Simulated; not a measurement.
# MgSb, a composed functional: a self-consistent calculation at fixed positions

Program: an electronic-structure code (development build), plane waves with its own PAW datasets. The cell is a known structure type with other elements put in, at an estimated volume, with no exact symmetry. It was generated, and needn't be a real material.

## Input

Lengths are in Å, energies in eV and positions fractional. Keys for the starting density, mixing and convergence are left out.

```yaml
crystal:
  lattice:
    - [0.01179131, 2.82893715, 2.84170783]
    - [2.87227867, 0.05605136, 2.79744878]
    - [2.97425161, 2.88665004, -0.04592158]
  atoms:
    - { symbol: Mg, position: [0.574252, 0.488459, 0.430776] }
    - { symbol: Sb, position: [0.028004, 0.954401, 0.005535] }
kpoints:
  mp_grid: { grid: [6, 6, 5], shift: [0.5, 0.5, 0.5] }
magnetization:
  spin_polarized: false
scf:
  occupations: { method: cold, width: 0.024 }
  lower_state_search: "off"
hamiltonian:
  pseudopotentials: { kind: paw }
  xc: { exchange: { rpbe: 0.65, rpw86: 0.35 }, correlation: pbesol }
basis:
  ecutwfc: 420
```

## Result

- Free energy: -8448.4211 eV per cell, -4224.2105 eV per atom (its zero depends on the PAW datasets)
- Energy extrapolated to zero smearing: -8448.4211 eV per cell
- Valence electrons: 25
- k-points at the start of the run: 90
- Spin: not polarised

Electrons near each atom are the smooth valence density's integral over a sphere (radii in Å: Mg 1.40, Sb 1.40). The spheres may overlap, only waves up to 11 Å⁻¹ are summed, and the values aren't ionic charges.

| Atom | Electrons |
|---|---|
| Mg 1 | 9.04 |
| Sb 2 | 13.25 |

Long-wave Fourier components of the smooth valence density, as its integral over the cell times exp(-iG·r), in electrons:

| h k l | d, Å | Re | Im |
|---|---|---|---|
| 0 0 1 | 3.383 | 3.04 | -3.52 |
| 1 1 1 | 3.313 | 2.25 | 0.43 |
| 1 0 0 | 3.294 | 2.89 | 1.66 |
| 0 1 0 | 3.228 | 1.79 | 2.16 |
| 0 1 1 | 2.915 | 14.5 | 5.56 |
| 1 1 0 | 2.841 | 14.7 | -1.73 |
| 1 0 1 | 2.828 | 15.1 | -1.97 |
| 1 1 2 | 2.071 | 11.3 | 2.95 |
| 1 0 -1 | 2.067 | 9.61 | -5.46 |
| 2 1 1 | 2.005 | 11.0 | -2.96 |
| 0 1 -1 | 2.004 | 10.9 | -0.21 |
| 1 2 1 | 2.003 | 11.2 | 2.72 |
| 1 -1 0 | 1.991 | 10.1 | -5.53 |
| 0 1 2 | 1.784 | 1.78 | -3.26 |

This state isn't known to be the ground state.
